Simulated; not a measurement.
# LuB2Co3, ωPBEh: a self-consistent calculation at fixed positions

Program: an electronic-structure code (development build), plane waves with its own PAW datasets. The cell matches entry 1510620 of the Crystallography Open Database, at 0.980 times its volume per atom.

## Input

Lengths are in Å, energies in eV and positions fractional. Keys for the starting density, mixing and convergence are left out.

```yaml
crystal:
  lattice:
    - [4.925039, 0.0, 0.0]
    - [-2.462519, 4.265209, 0.0]
    - [0.0, 0.0, 3.014215]
  atoms:
    - { symbol: Lu, position: [0.0, 0.0, 0.0] }
    - { symbol: B, position: [0.3333, 0.6667, 0.0] }
    - { symbol: B, position: [0.6666, 0.3333, 0.0] }
    - { symbol: Co, position: [0.5, 0.0, 0.5] }
    - { symbol: Co, position: [0.5, 0.5, 0.5] }
    - { symbol: Co, position: [0.0, 0.5, 0.5] }
kpoints:
  mp_grid: { grid: [3, 3, 4], shift: [0, 0, 0] }
magnetization:
  spin_polarized: false
scf:
  occupations: { method: fermi_dirac, width: 0.0287 }
hamiltonian:
  pseudopotentials: { kind: paw }
  xc: wpbeh
basis:
  ecutwfc: 420
```

## Result

The hybrid ran on the mesh above. Its free energy and density were then corrected to a 4×4×6 mesh, by adding the change that a PBE run showed between the two meshes.

- Free energy: -30410.7363 eV per cell, -5068.4560 eV per atom (its zero depends on the PAW datasets)
- Valence electrons: 82
- k-points at the start of the run: 12
- Spin: not polarised

Electrons near each atom are the smooth valence density's integral over a sphere (radii in Å: Lu 1.40, B 1.15, Co 1.39). The spheres may overlap, only waves up to 11 Å⁻¹ are summed, and the values aren't ionic charges.

| Atom | Electrons |
|---|---|
| Lu 1 | 22.93 |
| B 2 | 3.09 |
| B 3 | 3.09 |
| Co 4 | 17.51 |
| Co 5 | 17.51 |
| Co 6 | 17.51 |

Long-wave Fourier components of the smooth valence density, as its integral over the cell times exp(-iG·r), in electrons:

| h k l | d, Å | Re | Im |
|---|---|---|---|
| 0 1 0 | 4.265 | 3.74 | 0.00 |
| 1 -1 0 | 4.265 | 3.73 | 0.00 |
| 1 0 0 | 4.265 | 3.73 | 0.00 |
| 0 0 1 | 3.014 | -18.1 | 0.00 |
| 1 1 0 | 2.462 | 5.56 | 0.00 |
| 1 -2 0 | 2.462 | 5.56 | 0.00 |
| 2 -1 0 | 2.462 | 5.56 | 0.00 |
| 0 1 1 | 2.462 | 25.4 | 0.00 |
| 0 1 -1 | 2.462 | 25.4 | 0.00 |
| 1 0 1 | 2.462 | 25.4 | 0.00 |
| 1 0 -1 | 2.462 | 25.4 | 0.00 |
| 1 -1 1 | 2.462 | 25.4 | 0.00 |
| 1 -1 -1 | 2.462 | 25.4 | 0.00 |
| 0 2 0 | 2.133 | 42.8 | 0.00 |

This state isn't known to be the ground state.
